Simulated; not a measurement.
# Br2F6Rb2S2, PBE: a self-consistent calculation at fixed positions

Program: an electronic-structure code (development build), plane waves with its own PAW datasets. The cell is a known structure type with other elements put in, at an estimated volume. It was generated, and needn't be a real material.

## Input

Lengths are in Å, energies in eV and positions fractional. Keys for the starting density, mixing and convergence are left out.

```yaml
crystal:
  lattice:
    - [7.575972, 0.0, 0.0]
    - [-1.032324, 4.24119, 0.0]
    - [-2.983471, -2.365401, 7.86694]
  atoms:
    - { symbol: Br, position: [0.7687, 0.4343, 0.0704] }
    - { symbol: Br, position: [0.2313, 0.5657, 0.9296] }
    - { symbol: F, position: [0.435, 0.403, 0.32] }
    - { symbol: F, position: [0.565, 0.597, 0.68] }
    - { symbol: Rb, position: [0.6864, 0.0097, 0.3447] }
    - { symbol: Rb, position: [0.3136, 0.9903, 0.6553] }
    - { symbol: S, position: [0.1626, 0.3091, 0.2099] }
    - { symbol: S, position: [0.8374, 0.6909, 0.7901] }
    - { symbol: F, position: [0.125, 0.306, 0.415] }
    - { symbol: F, position: [0.875, 0.694, 0.585] }
    - { symbol: F, position: [0.236, 0.764, 0.301] }
    - { symbol: F, position: [0.764, 0.236, 0.699] }
kpoints:
  mp_grid: { grid: [3, 5, 3], shift: [0.0, 0.5, 0.0] }
magnetization:
  spin_polarized: false
scf:
  occupations: { method: methfessel_paxton, width: 0.0581 }
  lower_state_search: "off"
hamiltonian:
  pseudopotentials: { kind: paw }
  xc: pbe
basis:
  ecutwfc: 420
```

## Result

- Free energy: -18753.0460 eV per cell, -1562.7538 eV per atom (its zero depends on the PAW datasets)
- Energy extrapolated to zero smearing: -18753.0446 eV per cell
- Valence electrons: 86
- k-points at the start of the run: 23
- Spin: not polarised

Electrons near each atom are the smooth valence density's integral over a sphere (radii in Å: Br 1.40, F 0.96, Rb 1.40, S 1.32). The spheres may overlap, only waves up to 11 Å⁻¹ are summed, and the values aren't ionic charges.

| Atom | Electrons |
|---|---|
| Br 1 | 5.96 |
| Br 2 | 5.96 |
| F 3 | 6.63 |
| F 4 | 6.63 |
| Rb 5 | 7.46 |
| Rb 6 | 7.46 |
| S 7 | 5.16 |
| S 8 | 5.16 |
| F 9 | 6.62 |
| F 10 | 6.62 |
| F 11 | 6.63 |
| F 12 | 6.63 |

Long-wave Fourier components of the smooth valence density, as its integral over the cell times exp(-iG·r), in electrons:

| h k l | d, Å | Re | Im |
|---|---|---|---|
| 0 0 1 | 7.867 | -16.6 | 0.00 |
| 1 0 0 | 6.739 | -0.94 | 0.00 |
| 1 0 -1 | 6.594 | 16.3 | 0.00 |
| 1 0 1 | 4.329 | -12.3 | 0.00 |
| 1 0 -2 | 4.215 | -3.13 | 0.00 |
| 0 1 -1 | 4.125 | 2.19 | 0.00 |
| 1 -1 0 | 4.116 | -0.27 | 0.00 |
| 0 1 0 | 4.062 | -12.2 | 0.00 |
| 0 0 2 | 3.933 | -16.1 | 0.00 |
| 1 -1 1 | 3.718 | 5.35 | 0.00 |
| 2 0 -1 | 3.679 | 7.71 | 0.00 |
| 1 -1 -1 | 3.580 | -16.1 | 0.00 |
| 2 0 0 | 3.369 | -19.2 | 0.00 |
| 0 1 -2 | 3.348 | -6.20 | 0.00 |

This state isn't known to be the ground state.
